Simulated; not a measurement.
# Au6In5PdLa6, PBE: a self-consistent calculation at fixed positions

Program: an electronic-structure code (development build), plane waves with its own PAW datasets. The cell is a crystal's, with a point defect. It was generated, and needn't be a real material.

## Input

Lengths are in Å, energies in eV and positions fractional. Keys for the starting density, mixing and convergence are left out.

```yaml
crystal:
  lattice:
    - [7.433925, -0.052048, 0.032323]
    - [-3.743987, 6.6228, 4.224756]
    - [0.036101, 0.148674, 8.251269]
  atoms:
    - { symbol: Au, position: [0.994547, 0.997576, 0.254695] }
    - { symbol: Au, position: [0.988318, 0.991737, 0.752504] }
    - { symbol: In, position: [0.248228, 0.999727, 0.999859] }
    - { symbol: In, position: [0.252057, 0.008547, 0.496524] }
    - { symbol: In, position: [0.754058, 0.749126, 0.123718] }
    - { symbol: In, position: [0.758092, 0.76008, 0.617704] }
    - { symbol: Pd, position: [0.998074, 0.240997, 0.385526], spin: 1.0 }
    - { symbol: In, position: [0.010132, 0.250401, 0.87747] }
    - { symbol: Au, position: [0.337464, 0.668113, 0.16268] }
    - { symbol: Au, position: [0.330576, 0.662545, 0.667913] }
    - { symbol: Au, position: [0.660463, 0.334914, 0.335519] }
    - { symbol: Au, position: [0.67472, 0.335187, 0.831331] }
    - { symbol: La, position: [0.583246, 0.99424, 0.252598] }
    - { symbol: La, position: [0.585096, 0.005027, 0.744628] }
    - { symbol: La, position: [0.409823, 0.413338, 0.042423] }
    - { symbol: La, position: [0.417205, 0.414609, 0.540664] }
    - { symbol: La, position: [0.003274, 0.586485, 0.45176] }
    - { symbol: La, position: [0.003405, 0.586034, 0.948301] }
kpoints:
  mp_grid: { grid: [3, 3, 3], shift: [0.5, 0.5, 0.5] }
magnetization:
  spin_polarized: true
scf:
  occupations: { method: fermi_dirac, width: 0.0288 }
hamiltonian:
  pseudopotentials: { kind: paw }
  xc: pbe
basis:
  ecutwfc: 420
```

## Result

- Free energy: -151369.5899 eV per cell, -8409.4217 eV per atom (its zero depends on the PAW datasets)
- Energy extrapolated to zero smearing: -151369.5741 eV per cell
- Valence electrons: 263
- k-points at the start of the run: 14
- Spin: collinear, with every site's spin moment under 0.01 μB

Electrons near each atom are the smooth valence density's integral over a sphere (radii in Å: Au 1.40, In 1.40, Pd 1.40, La 1.40). The spheres may overlap, only waves up to 11 Å⁻¹ are summed, and the values aren't ionic charges.

| Atom | Electrons |
|---|---|
| Au 1 | 18.08 |
| Au 2 | 18.07 |
| In 3 | 11.66 |
| In 4 | 11.67 |
| In 5 | 11.69 |
| In 6 | 11.69 |
| Pd 7 | 17.26 |
| In 8 | 11.68 |
| Au 9 | 18.03 |
| Au 10 | 18.06 |
| Au 11 | 18.04 |
| Au 12 | 18.03 |
| La 13 | 8.32 |
| La 14 | 8.32 |
| La 15 | 8.31 |
| La 16 | 8.32 |
| La 17 | 8.31 |
| La 18 | 8.31 |

Long-wave Fourier components of the smooth valence density, as its integral over the cell times exp(-iG·r), in electrons:

| h k l | d, Å | Re | Im |
|---|---|---|---|
| 0 1 1 | 7.085 | -4.18 | 4.15 |
| 0 0 1 | 6.860 | -5.12 | -2.81 |
| 0 1 0 | 6.519 | 11.4 | -4.34 |
| 1 -1 0 | 6.497 | 12.7 | 5.80 |
| 1 0 0 | 6.418 | 16.2 | 0.86 |
| 1 0 1 | 5.547 | -3.92 | -2.69 |
| 1 -1 -1 | 5.497 | -3.35 | -1.01 |
| 1 -2 -1 | 4.275 | -0.26 | -5.00 |
| 1 1 1 | 4.253 | -5.25 | 1.63 |
| 1 -1 1 | 4.197 | 1.06 | -4.98 |
| 1 0 -1 | 4.133 | -3.02 | -0.13 |
| 0 1 2 | 4.124 | 53.9 | -1.80 |
| 0 2 1 | 3.903 | 1.38 | 4.33 |
| 0 1 -1 | 3.789 | 1.23 | 5.67 |

This state isn't known to be the ground state.
